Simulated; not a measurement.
# Be2Co2, a composed functional: a self-consistent calculation at fixed positions

Program: an electronic-structure code (development build), plane waves with its own PAW datasets. The cell is strained, with displaced atoms. It was generated, and needn't be a real material.

## Input

Lengths are in Å, energies in eV and positions fractional. Keys for the starting density, mixing and convergence are left out.

```yaml
crystal:
  lattice:
    - [5.209739, 0.022171, -0.022478]
    - [0.011085, 2.658311, -0.000581]
    - [-0.011239, -0.000581, 2.642697]
  atoms:
    - { symbol: Be, position: [0.003632, 0.995835, 0.998593] }
    - { symbol: Be, position: [0.490274, 0.979791, 0.976619] }
    - { symbol: Co, position: [0.253439, 0.48141, 0.501338] }
    - { symbol: Co, position: [0.750795, 0.54139, 0.516877] }
kpoints:
  mp_grid: { grid: [4, 7, 7], shift: [0.5, 0.0, 0.5] }
magnetization:
  spin_polarized: false
scf:
  occupations: { method: fermi_dirac }
  lower_state_search: "off"
hamiltonian:
  pseudopotentials: { kind: paw }
  xc: { exchange: rpw86, correlation: vwn5 }
basis:
  ecutwfc: 420
```

## Result

- Free energy: -10560.1151 eV per cell, -2640.0288 eV per atom (its zero depends on the PAW datasets)
- Energy extrapolated to zero smearing: -10560.0470 eV per cell
- Valence electrons: 38
- k-points at the start of the run: 98
- Spin: not polarised

Electrons near each atom are the smooth valence density's integral over a sphere (radii in Å: Be 1.31, Co 1.39). The spheres may overlap, only waves up to 11 Å⁻¹ are summed, and the values aren't ionic charges.

| Atom | Electrons |
|---|---|
| Be 1 | 2.43 |
| Be 2 | 2.50 |
| Co 3 | 17.18 |
| Co 4 | 17.09 |

Long-wave Fourier components of the smooth valence density, as its integral over the cell times exp(-iG·r), in electrons:

| h k l | d, Å | Re | Im |
|---|---|---|---|
| 1 0 0 | 5.210 | -0.25 | -0.12 |
| 0 1 0 | 2.658 | -22.3 | 1.76 |
| 0 0 1 | 2.643 | -22.6 | 1.45 |
| 2 0 0 | 2.605 | -22.5 | 0.67 |
| 1 1 0 | 2.376 | -3.94 | 0.28 |
| 1 0 -1 | 2.365 | 1.25 | 0.08 |
| 1 -1 0 | 2.360 | 4.29 | 0.26 |
| 1 0 1 | 2.349 | -0.88 | -0.01 |
| 0 1 -1 | 1.875 | 17.9 | -0.26 |
| 0 1 1 | 1.874 | 17.4 | -2.23 |
| 2 1 0 | 1.868 | 17.7 | -1.72 |
| 2 0 -1 | 1.863 | 17.9 | 0.54 |
| 2 -1 0 | 1.853 | 17.5 | 0.78 |
| 2 0 1 | 1.847 | 17.7 | -1.48 |

This state isn't known to be the ground state.
